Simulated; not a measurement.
# TbO2, RPBE with spin-orbit coupling: a self-consistent calculation at fixed positions

Program: an electronic-structure code (development build), plane waves with its own PAW datasets. The cell matches entry 4124781 of the Crystallography Open Database, at 1.001 times its volume per atom.

## Input

Lengths are in Å, energies in eV and positions fractional. Keys for the starting density, mixing and convergence are left out.

```yaml
crystal:
  lattice:
    - [0.0, 2.60744, 2.60744]
    - [2.60744, 0.0, 2.60744]
    - [2.60744, 2.60744, 0.0]
  atoms:
    - { symbol: Tb, position: [0.0, 0.0, 0.0], spin: 6, spin_axis: [0.57254, 0.13015, 0.80948] }
    - { symbol: O, position: [0.25, 0.25, 0.25] }
    - { symbol: O, position: [0.75, 0.75, 0.75] }
kpoints:
  mp_grid: { grid: [6, 6, 6], shift: [0.0, 0.0, 0.0] }
magnetization:
  noncollinear: true
  spin_orbit: true
scf:
  occupations: { method: fermi_dirac }
hamiltonian:
  pseudopotentials: { kind: paw_fr }
  xc: rpbe
basis:
  ecutwfc: 420
```

## Result

- Free energy: -11108.0783 eV per cell, -3702.6928 eV per atom (its zero depends on the PAW datasets)
- Energy extrapolated to zero smearing: -11108.0641 eV per cell
- Valence electrons: 31
- k-points at the start of the run: 112
- Spin: spinor wavefunctions
- Total spin moment of the cell: about (0.1, 0.0, 6.8) μB

Electrons near each atom are the smooth valence density's integral over a sphere (radii in Å: Tb 1.40, O 0.95). The spheres may overlap, only waves up to 11 Å⁻¹ are summed, and the values aren't ionic charges. The spin moments are the program's own, under a smooth weight round each atom that overlaps its neighbours', so an atom can show some of a neighbour's spin and they needn't add up to the total.

| Atom | Electrons | Spin moment (x, y, z), μB |
|---|---|---|
| Tb 1 | 16.98 | 0.05, 0.04, 6.08 |
| O 2 | 5.73 | 0.00, 0.00, 0.49 |
| O 3 | 5.73 | 0.00, 0.00, 0.49 |

Long-wave Fourier components of the smooth valence density, as its integral over the cell times exp(-iG·r), in electrons:

| h k l | d, Å | Re | Im |
|---|---|---|---|
| 0 0 1 | 3.011 | 11.5 | 0.00 |
| 0 1 0 | 3.011 | 11.5 | 0.00 |
| 1 0 0 | 3.011 | 11.5 | 0.00 |
| 1 1 1 | 3.011 | 11.5 | 0.00 |
| 0 1 1 | 2.607 | 1.93 | 0.00 |
| 1 0 1 | 2.607 | 1.93 | 0.00 |
| 1 1 0 | 2.607 | 1.93 | 0.00 |
| 0 1 -1 | 1.844 | 12.0 | 0.00 |
| 1 0 -1 | 1.844 | 12.0 | 0.00 |
| 1 1 2 | 1.844 | 12.0 | 0.00 |
| 1 2 1 | 1.844 | 12.0 | 0.00 |
| 1 -1 0 | 1.844 | 12.0 | 0.00 |
| 2 1 1 | 1.844 | 12.0 | 0.00 |
| 0 1 2 | 1.572 | 4.98 | 0.00 |

This state isn't known to be the ground state. An open f shell has many self-consistent states, and a run often ends in a higher one.
